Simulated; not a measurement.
# Pr2S2Te4, r2SCAN: a self-consistent calculation at fixed positions

Program: an electronic-structure code (development build), plane waves with its own PAW datasets. The cell is a known structure type with other elements put in, then strained and with its atoms displaced. It was generated, and needn't be a real material.

## Input

Lengths are in Å, energies in eV and positions fractional. Keys for the starting density, mixing and convergence are left out.

```yaml
crystal:
  lattice:
    - [4.074172, 0.02749, 0.037156]
    - [1.956352, -12.11553, -0.199504]
    - [-0.037243, -0.07443, -4.100172]
  atoms:
    - { symbol: Pr, position: [0.099147, 0.647473, 0.740438] }
    - { symbol: Pr, position: [0.825267, 0.346648, 0.175405] }
    - { symbol: S, position: [0.319448, 0.425063, 0.756745] }
    - { symbol: S, position: [0.697338, 0.598635, 0.247858] }
    - { symbol: Te, position: [0.972964, 0.120455, 0.710792] }
    - { symbol: Te, position: [0.049697, 0.863913, 0.257304] }
    - { symbol: Te, position: [0.547592, 0.848978, 0.766] }
    - { symbol: Te, position: [0.396081, 0.157371, 0.28559] }
kpoints:
  mp_grid: { grid: [5, 2, 5], shift: [0.5, 0.5, 0.5] }
magnetization:
  spin_polarized: false
scf:
  occupations: { method: fermi_dirac }
  lower_state_search: standard
hamiltonian:
  pseudopotentials: { kind: paw }
  xc: r2scan
basis:
  ecutwfc: 500
```

## Result

- Free energy: -43694.2893 eV per cell, -5461.7862 eV per atom (its zero depends on the PAW datasets)
- Energy extrapolated to zero smearing: -43693.9465 eV per cell
- Valence electrons: 102
- k-points at the start of the run: 25
- Spin: not polarised

Electrons near each atom are the smooth valence density's integral over a sphere (radii in Å: Pr 1.40, S 1.32, Te 1.40). The spheres may overlap, only waves up to 11 Å⁻¹ are summed, and the values aren't ionic charges.

| Atom | Electrons |
|---|---|
| Pr 1 | 10.43 |
| Pr 2 | 10.40 |
| S 3 | 5.41 |
| S 4 | 5.40 |
| Te 5 | 14.24 |
| Te 6 | 14.21 |
| Te 7 | 14.24 |
| Te 8 | 14.33 |

Long-wave Fourier components of the smooth valence density, as its integral over the cell times exp(-iG·r), in electrons:

| h k l | d, Å | Re | Im |
|---|---|---|---|
| 0 1 0 | 12.123 | 14.6 | 1.18 |
| 0 2 0 | 6.061 | -12.8 | -0.65 |
| 0 0 1 | 4.098 | -1.44 | 0.69 |
| 0 3 0 | 4.041 | -24.2 | -0.46 |
| 1 0 0 | 4.026 | 9.11 | -2.66 |
| 1 1 0 | 4.009 | 1.59 | -2.49 |
| 0 1 1 | 3.925 | -15.0 | 1.34 |
| 0 1 -1 | 3.840 | 4.98 | 1.20 |
| 1 -1 0 | 3.656 | 0.06 | -4.81 |
| 1 2 0 | 3.619 | -6.05 | -4.68 |
| 0 2 1 | 3.453 | 7.01 | 12.3 |
| 0 2 -1 | 3.340 | -7.42 | 4.54 |
| 1 -2 0 | 3.139 | 8.92 | 4.73 |
| 1 3 0 | 3.099 | 7.78 | 5.25 |

This state isn't known to be the ground state.
